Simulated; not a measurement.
# AuTb2Si4Al5, a composed functional: a self-consistent calculation at fixed positions

Program: an electronic-structure code (development build), plane waves with its own PAW datasets. The cell is a crystal's, with a point defect. It was generated, and needn't be a real material.

## Input

Lengths are in Å, energies in eV and positions fractional. Keys for the starting density, mixing and convergence are left out.

```yaml
crystal:
  lattice:
    - [2.127399, 3.702546, -0.012529]
    - [-2.016479, 3.638507, -0.019614]
    - [-0.008493, -2.521618, 17.085547]
  atoms:
    - { symbol: Au, position: [0.030758, 0.940758, 0.998029] }
    - { symbol: Tb, position: [0.45831, 0.359853, 0.28991] }
    - { symbol: Tb, position: [0.501847, 0.57068, 0.705605] }
    - { symbol: Si, position: [0.126486, 0.068176, 0.390455] }
    - { symbol: Si, position: [0.885849, 0.782982, 0.58485] }
    - { symbol: Al, position: [0.683368, 0.724878, 0.061257] }
    - { symbol: Al, position: [0.308758, 0.310712, 0.942104] }
    - { symbol: Al, position: [0.808739, 0.830497, 0.435406] }
    - { symbol: Al, position: [0.1522, 0.185896, 0.557712] }
    - { symbol: Si, position: [0.713539, 0.85593, 0.192932] }
    - { symbol: Si, position: [0.335176, 0.226735, 0.816396] }
    - { symbol: Al, position: [0.141102, 0.990945, 0.156663] }
kpoints:
  mp_grid: { grid: [5, 5, 1], shift: [0.5, 0.0, 0.0] }
magnetization:
  spin_polarized: false
scf:
  occupations: { method: fermi_dirac }
  lower_state_search: "off"
hamiltonian:
  pseudopotentials: { kind: paw }
  xc: { exchange: { rpbe: 0.62, b88: 0.38 }, correlation: pbe }
basis:
  ecutwfc: 420
```

## Result

- Free energy: -38343.1947 eV per cell, -3195.2662 eV per atom (its zero depends on the PAW datasets)
- Energy extrapolated to zero smearing: -38342.3374 eV per cell
- Valence electrons: 88
- k-points at the start of the run: 13
- Spin: not polarised

Electrons near each atom are the smooth valence density's integral over a sphere (radii in Å: Au 1.40, Tb 1.40, Si 1.40, Al 1.40). The spheres may overlap, only waves up to 11 Å⁻¹ are summed, and the values aren't ionic charges.

| Atom | Electrons |
|---|---|
| Au 1 | 18.10 |
| Tb 2 | 17.07 |
| Tb 3 | 16.82 |
| Si 4 | 3.43 |
| Si 5 | 3.55 |
| Al 6 | 2.32 |
| Al 7 | 2.39 |
| Al 8 | 2.13 |
| Al 9 | 2.21 |
| Si 10 | 3.91 |
| Si 11 | 3.20 |
| Al 12 | 2.32 |

Long-wave Fourier components of the smooth valence density, as its integral over the cell times exp(-iG·r), in electrons:

| h k l | d, Å | Re | Im |
|---|---|---|---|
| 0 0 1 | 17.074 | 7.17 | -3.03 |
| 0 0 2 | 8.537 | -9.00 | -1.87 |
| 0 0 3 | 5.691 | 33.8 | 1.99 |
| 0 0 4 | 4.269 | 25.0 | 1.39 |
| 1 1 -1 | 3.662 | -7.44 | -3.76 |
| 1 0 0 | 3.646 | -10.8 | -6.43 |
| 1 1 0 | 3.628 | 25.3 | 9.38 |
| 1 0 -1 | 3.619 | 17.4 | -1.30 |
| 0 1 0 | 3.551 | -3.32 | 1.15 |
| 1 1 -2 | 3.535 | 6.62 | -0.94 |
| 0 1 -1 | 3.531 | 28.6 | 10.4 |
| 1 0 1 | 3.514 | 14.9 | -3.19 |
| 1 1 1 | 3.445 | 22.3 | 6.33 |
| 1 0 -2 | 3.444 | 30.9 | 0.15 |

This state isn't known to be the ground state.
